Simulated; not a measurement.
# PbSe, PBE: a self-consistent calculation at fixed positions

Program: an electronic-structure code (development build), plane waves with its own PAW datasets. The cell matches entry 9000002 of the Crystallography Open Database, at 0.979 times its volume per atom.

## Input

Lengths are in Å, energies in eV and positions fractional. Keys for the starting density, mixing and convergence are left out.

```yaml
crystal:
  lattice:
    - [0.0, 3.04846, 3.04846]
    - [3.04846, 0.0, 3.04846]
    - [3.04846, 3.04846, 0.0]
  atoms:
    - { symbol: Pb, position: [0.0, 0.0, 0.0] }
    - { symbol: Se, position: [0.5, 0.5, 0.5] }
kpoints:
  mp_grid: { grid: [5, 5, 5], shift: [0.0, 0.0, 0.0] }
magnetization:
  spin_polarized: false
scf:
  occupations: { method: fermi_dirac }
  lower_state_search: "off"
hamiltonian:
  pseudopotentials: { kind: paw }
  xc: pbe
basis:
  ecutwfc: 420
```

## Result

- Free energy: -17376.6038 eV per cell, -8688.3019 eV per atom (its zero depends on the PAW datasets)
- Energy extrapolated to zero smearing: -17376.6034 eV per cell
- Valence electrons: 30
- k-points at the start of the run: 10
- Spin: not polarised

Electrons near each atom are the smooth valence density's integral over a sphere (radii in Å: Pb 1.40, Se 1.40). The spheres may overlap, only waves up to 11 Å⁻¹ are summed, and the values aren't ionic charges.

| Atom | Electrons |
|---|---|
| Pb 1 | 11.87 |
| Se 2 | 14.95 |

Long-wave Fourier components of the smooth valence density, as its integral over the cell times exp(-iG·r), in electrons:

| h k l | d, Å | Re | Im |
|---|---|---|---|
| 0 0 1 | 3.520 | -3.37 | 0.00 |
| 0 1 0 | 3.520 | -3.37 | 0.00 |
| 1 0 0 | 3.520 | -3.37 | 0.00 |
| 1 1 1 | 3.520 | -3.37 | 0.00 |
| 0 1 1 | 3.049 | 18.6 | 0.00 |
| 1 0 1 | 3.049 | 18.6 | 0.00 |
| 1 1 0 | 3.049 | 18.6 | 0.00 |
| 0 1 -1 | 2.156 | 13.2 | 0.00 |
| 1 0 -1 | 2.156 | 13.2 | 0.00 |
| 1 1 2 | 2.156 | 13.2 | 0.00 |
| 1 -1 0 | 2.156 | 13.2 | 0.00 |
| 1 2 1 | 2.156 | 13.2 | 0.00 |
| 2 1 1 | 2.156 | 13.2 | 0.00 |
| 0 1 2 | 1.838 | -3.42 | 0.00 |

This state isn't known to be the ground state.
